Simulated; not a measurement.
# F3La, a composed functional: a self-consistent calculation at fixed positions

Program: an electronic-structure code (development build), plane waves with its own PAW datasets. The cell is strained, with displaced atoms. It was generated, and needn't be a real material.

## Input

Lengths are in Å, energies in eV and positions fractional. Keys for the starting density, mixing and convergence are left out.

```yaml
crystal:
  lattice:
    - [0.091607, 3.783287, -0.06066]
    - [3.770913, 0.091607, 0.023619]
    - [1.910655, 1.990365, -3.540656]
  atoms:
    - { symbol: F, position: [0.256707, 0.741021, 0.494603] }
    - { symbol: F, position: [0.809407, 0.288233, 0.513992] }
    - { symbol: La, position: [0.98724, 0.050802, 0.994816] }
    - { symbol: F, position: [0.478433, 0.506064, 0.051174] }
kpoints:
  mp_grid: { grid: [3, 3, 3], shift: [0, 0, 0] }
magnetization:
  spin_polarized: false
scf:
  occupations: { method: fermi_dirac }
hamiltonian:
  pseudopotentials: { kind: paw }
  xc: { preset: r2scan0, exx: 0.366 }
basis:
  ecutwfc: 500
```

## Result

The hybrid ran on the mesh above. Its free energy and density were then corrected to a 6×5×5 mesh, by adding the change that an r2SCAN run showed between the two meshes.

- Free energy: -8700.4768 eV per cell, -2175.1192 eV per atom (its zero depends on the PAW datasets)
- Valence electrons: 32
- k-points at the start of the run: 14
- Spin: not polarised

Electrons near each atom are the smooth valence density's integral over a sphere (radii in Å: F 0.96, La 1.40). The spheres may overlap, only waves up to 11 Å⁻¹ are summed, and the values aren't ionic charges.

| Atom | Electrons |
|---|---|
| F 1 | 6.81 |
| F 2 | 6.81 |
| La 3 | 7.94 |
| F 4 | 6.79 |

Long-wave Fourier components of the smooth valence density, as its integral over the cell times exp(-iG·r), in electrons:

| h k l | d, Å | Re | Im |
|---|---|---|---|
| 0 0 1 | 3.521 | -1.31 | -1.38 |
| 1 0 1 | 3.374 | -3.71 | 2.24 |
| 0 1 0 | 3.340 | -3.19 | -1.07 |
| 0 1 1 | 3.304 | 1.31 | 0.46 |
| 1 0 0 | 3.287 | 0.60 | -0.80 |
| 1 1 1 | 2.735 | -0.84 | 1.29 |
| 1 -1 0 | 2.605 | -2.26 | 3.24 |
| 1 1 2 | 2.174 | 13.2 | -5.41 |
| 1 1 0 | 2.146 | 14.1 | -2.47 |
| 1 -1 1 | 2.126 | 14.4 | -1.13 |
| 1 -1 -1 | 2.064 | 13.6 | 1.82 |
| 1 0 2 | 2.022 | 0.19 | 1.58 |
| 0 1 -1 | 2.004 | -1.79 | -1.66 |
| 0 1 2 | 1.980 | -3.85 | 2.46 |

This state isn't known to be the ground state.
